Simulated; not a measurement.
# Cs2Br6Ga2, LDA: a self-consistent calculation at fixed positions

Program: an electronic-structure code (development build), plane waves with its own PAW datasets. The cell is a known structure type with other elements put in, then strained and with its atoms displaced. It was generated, and needn't be a real material.

## Input

Lengths are in Å, energies in eV and positions fractional. Keys for the starting density, mixing and convergence are left out.

```yaml
crystal:
  lattice:
    - [7.709565, -0.027423, 0.027722]
    - [-3.878532, 6.716503, -0.017258]
    - [0.023719, -0.003356, 6.653893]
  atoms:
    - { symbol: Cs, position: [0.653517, 0.340808, 0.257326] }
    - { symbol: Cs, position: [0.332045, 0.675452, 0.731242] }
    - { symbol: Br, position: [0.16702, 0.838697, 0.26153] }
    - { symbol: Br, position: [0.354775, 0.181051, 0.745954] }
    - { symbol: Br, position: [0.171478, 0.327184, 0.265786] }
    - { symbol: Br, position: [0.839178, 0.179277, 0.750136] }
    - { symbol: Br, position: [0.669464, 0.822534, 0.243482] }
    - { symbol: Br, position: [0.839642, 0.695639, 0.770162] }
    - { symbol: Ga, position: [0.00906, 0.008918, 0.995412] }
    - { symbol: Ga, position: [0.97905, 0.990491, 0.485183] }
kpoints:
  mp_grid: { grid: [3, 3, 3], shift: [0.0, 0.0, 0.5] }
magnetization:
  spin_polarized: false
scf:
  occupations: { method: gaussian, width: 0.189 }
  lower_state_search: "off"
hamiltonian:
  pseudopotentials: { kind: paw }
  xc: lda
basis:
  ecutwfc: 420
```

## Result

- Free energy: -34597.4768 eV per cell, -3459.7477 eV per atom (its zero depends on the PAW datasets)
- Energy extrapolated to zero smearing: -34597.4492 eV per cell
- Valence electrons: 86
- k-points at the start of the run: 14
- Spin: not polarised

Electrons near each atom are the smooth valence density's integral over a sphere (radii in Å: Cs 1.40, Br 1.40, Ga 1.40). The spheres may overlap, only waves up to 11 Å⁻¹ are summed, and the values aren't ionic charges.

| Atom | Electrons |
|---|---|
| Cs 1 | 6.66 |
| Cs 2 | 6.66 |
| Br 3 | 6.02 |
| Br 4 | 6.00 |
| Br 5 | 6.02 |
| Br 6 | 5.99 |
| Br 7 | 6.03 |
| Br 8 | 6.05 |
| Ga 9 | 11.72 |
| Ga 10 | 11.73 |

Long-wave Fourier components of the smooth valence density, as its integral over the cell times exp(-iG·r), in electrons:

| h k l | d, Å | Re | Im |
|---|---|---|---|
| 1 -1 0 | 6.704 | 24.1 | -0.19 |
| 0 1 0 | 6.703 | 22.7 | 0.26 |
| 1 0 0 | 6.663 | 21.6 | 0.64 |
| 0 0 1 | 6.654 | -1.26 | -0.75 |
| 1 -1 1 | 4.738 | -0.87 | -3.59 |
| 0 1 -1 | 4.724 | 1.14 | -0.53 |
| 1 0 1 | 4.721 | 1.23 | -0.56 |
| 0 1 1 | 4.720 | -0.45 | -0.70 |
| 1 -1 -1 | 4.707 | 2.60 | 0.79 |
| 1 0 -1 | 4.695 | -0.24 | 0.34 |
| 1 -2 0 | 3.878 | 21.0 | -0.08 |
| 2 -1 0 | 3.855 | 20.4 | 3.76 |
| 1 1 0 | 3.854 | 20.7 | 1.70 |
| 1 -2 1 | 3.357 | 0.85 | -0.23 |

This state isn't known to be the ground state.
